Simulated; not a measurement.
# Mg4Ti4O12, PBE +U: a self-consistent calculation at fixed positions

Program: an electronic-structure code (development build), plane waves with its own PAW datasets. The cell matches entry 9011261 of the Crystallography Open Database, at 1.004 times its volume per atom.

## Input

Lengths are in Å, energies in eV and positions fractional. Keys for the starting density, mixing and convergence are left out.

```yaml
crystal:
  lattice:
    - [2.53104512, 1.46130029, 4.63977036]
    - [-5.06209024, 2.92260057, 9.27954073]
    - [0.0, -2.92260057, 4.63977036]
  atoms:
    - { symbol: Mg, position: [0.3557, 0.17785, 0.3557] }
    - { symbol: Mg, position: [0.3557, 0.67785, 0.3557] }
    - { symbol: Mg, position: [0.6443, 0.32215, 0.6443] }
    - { symbol: Mg, position: [0.6443, 0.82215, 0.6443] }
    - { symbol: Ti, position: [0.1451, 0.07255, 0.1451] }
    - { symbol: Ti, position: [0.1451, 0.57255, 0.1451] }
    - { symbol: Ti, position: [0.8549, 0.42745, 0.8549] }
    - { symbol: Ti, position: [0.8549, 0.92745, 0.8549] }
    - { symbol: O, position: [0.56226, 0.47595, 0.22489] }
    - { symbol: O, position: [0.56226, 0.97595, 0.22489] }
    - { symbol: O, position: [0.22489, 0.28113, 0.9519] }
    - { symbol: O, position: [0.22489, 0.78113, 0.9519] }
    - { symbol: O, position: [0.9519, 0.112445, 0.56226] }
    - { symbol: O, position: [0.9519, 0.612445, 0.56226] }
    - { symbol: O, position: [0.43774, 0.02405, 0.77511] }
    - { symbol: O, position: [0.43774, 0.52405, 0.77511] }
    - { symbol: O, position: [0.77511, 0.21887, 0.0481] }
    - { symbol: O, position: [0.77511, 0.71887, 0.0481] }
    - { symbol: O, position: [0.0481, 0.387555, 0.43774] }
    - { symbol: O, position: [0.0481, 0.887555, 0.43774] }
kpoints:
  mp_grid: { grid: [4, 2, 4], shift: [0.0, 0.5, 0.0] }
magnetization:
  spin_polarized: true
scf:
  occupations: { method: fermi_dirac }
hamiltonian:
  pseudopotentials: { kind: paw }
  xc: pbe
  hubbard:
    projectors: all-electron-ortho-atomic
    sites: [{ species: Ti, l: d, u_eff: 2.41 }]
basis:
  ecutwfc: 420
```

## Result

- Free energy: -24524.1569 eV per cell, -1226.2078 eV per atom (its zero depends on the PAW datasets)
- Energy extrapolated to zero smearing: -24524.1569 eV per cell
- Valence electrons: 160
- k-points at the start of the run: 16
- Spin: collinear, with every site's spin moment under 0.01 μB

Electrons near each atom are the smooth valence density's integral over a sphere (radii in Å: Mg 1.40, Ti 1.40, O 0.95). The spheres may overlap, only waves up to 11 Å⁻¹ are summed, and the values aren't ionic charges.

| Atom | Electrons |
|---|---|
| Mg 1 | 9.58 |
| Mg 2 | 9.58 |
| Mg 3 | 9.58 |
| Mg 4 | 9.58 |
| Ti 5 | 12.02 |
| Ti 6 | 12.02 |
| Ti 7 | 12.02 |
| Ti 8 | 12.02 |
| O 9 | 5.79 |
| O 10 | 5.79 |
| O 11 | 5.79 |
| O 12 | 5.79 |
| O 13 | 5.79 |
| O 14 | 5.79 |
| O 15 | 5.79 |
| O 16 | 5.79 |
| O 17 | 5.79 |
| O 18 | 5.79 |
| O 19 | 5.79 |
| O 20 | 5.79 |

Long-wave Fourier components of the smooth valence density, as its integral over the cell times exp(-iG·r), in electrons:

| h k l | d, Å | Re | Im |
|---|---|---|---|
| 1 2 1 | 4.640 | -8.10 | 0.00 |
| 0 0 1 | 4.181 | 5.66 | 0.00 |
| 1 0 0 | 4.181 | 5.66 | 0.00 |
| 0 2 0 | 4.181 | 5.66 | 0.00 |
| 1 2 0 | 3.709 | -22.1 | 0.00 |
| 0 2 1 | 3.709 | -22.1 | 0.00 |
| 1 0 1 | 3.709 | -22.1 | 0.00 |
| 1 2 2 | 2.725 | -42.2 | 0.00 |
| 1 4 1 | 2.725 | -42.2 | 0.00 |
| 2 2 1 | 2.725 | -42.2 | 0.00 |
| 1 0 -1 | 2.531 | 28.0 | 0.00 |
| 0 2 -1 | 2.531 | 28.0 | 0.00 |
| 1 -2 0 | 2.531 | 28.0 | 0.00 |
| 2 4 1 | 2.350 | -1.19 | 0.00 |

This state isn't known to be the ground state.
